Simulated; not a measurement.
# Nd3GaN, LC-ωPBE: a self-consistent calculation at fixed positions

Program: an electronic-structure code (development build), plane waves with its own PAW datasets. The cell matches entry 1523788 of the Crystallography Open Database, at 1.037 times its volume per atom.

## Input

Lengths are in Å, energies in eV and positions fractional. Keys for the starting density, mixing and convergence are left out.

```yaml
crystal:
  lattice:
    - [5.124126, 0.0, 0.0]
    - [0.0, 5.124126, 0.0]
    - [0.0, 0.0, 5.124126]
  atoms:
    - { symbol: Nd, position: [0.0, 0.5, 0.5], spin: 3.0 }
    - { symbol: Nd, position: [0.5, 0.0, 0.5], spin: 3.0 }
    - { symbol: Nd, position: [0.5, 0.5, 0.0], spin: 3.0 }
    - { symbol: Ga, position: [0.5, 0.5, 0.5] }
    - { symbol: "N", position: [0.0, 0.0, 0.0] }
kpoints:
  mp_grid: { grid: [4, 4, 4], shift: [0, 0, 0] }
magnetization:
  spin_polarized: true
scf:
  occupations: { method: fermi_dirac }
hamiltonian:
  pseudopotentials: { kind: paw }
  xc: lc_wpbe
basis:
  ecutwfc: 420
```

## Result

- Free energy: -26138.2383 eV per cell, -5227.6477 eV per atom (its zero depends on the PAW datasets)
- Energy extrapolated to zero smearing: -26138.2371 eV per cell
- Valence electrons: 60
- k-points at the start of the run: 10
- Spin: collinear
- Total spin moment of the cell: about 9.7 μB

Electrons near each atom are the smooth valence density's integral over a sphere (radii in Å: Nd 1.40, Ga 1.40, N 1.02). The spheres may overlap, only waves up to 11 Å⁻¹ are summed, and the values aren't ionic charges. The spin moments are the program's own, from other spheres that don't overlap.

| Atom | Electrons | Spin moment, μB |
|---|---|---|
| Nd 1 | 11.58 | 3.02 |
| Nd 2 | 11.58 | 3.02 |
| Nd 3 | 11.58 | 3.02 |
| Ga 4 | 13.20 | -0.07 |
| N 5 | 4.26 | -0.71 |

Long-wave Fourier components of the smooth valence density, as its integral over the cell times exp(-iG·r), in electrons:

| h k l | d, Å | Re | Im |
|---|---|---|---|
| 0 0 1 | 5.124 | -17.3 | 0.00 |
| 0 1 0 | 5.124 | -17.3 | 0.00 |
| 1 0 0 | 5.124 | -17.3 | 0.00 |
| 0 1 1 | 3.623 | 6.42 | 0.00 |
| 0 1 -1 | 3.623 | 6.42 | 0.00 |
| 1 0 1 | 3.623 | 6.42 | 0.00 |
| 1 0 -1 | 3.623 | 6.43 | 0.00 |
| 1 1 0 | 3.623 | 6.43 | 0.00 |
| 1 -1 0 | 3.623 | 6.42 | 0.00 |
| 1 1 1 | 2.958 | 13.4 | 0.00 |
| 1 1 -1 | 2.958 | 13.4 | 0.00 |
| 1 -1 1 | 2.958 | 13.4 | 0.00 |
| 1 -1 -1 | 2.958 | 13.4 | 0.00 |
| 0 0 2 | 2.562 | 26.4 | 0.00 |

This state isn't known to be the ground state. A hybrid can settle in a wrong state on a partly filled d or f shell, so these values are doubtful.
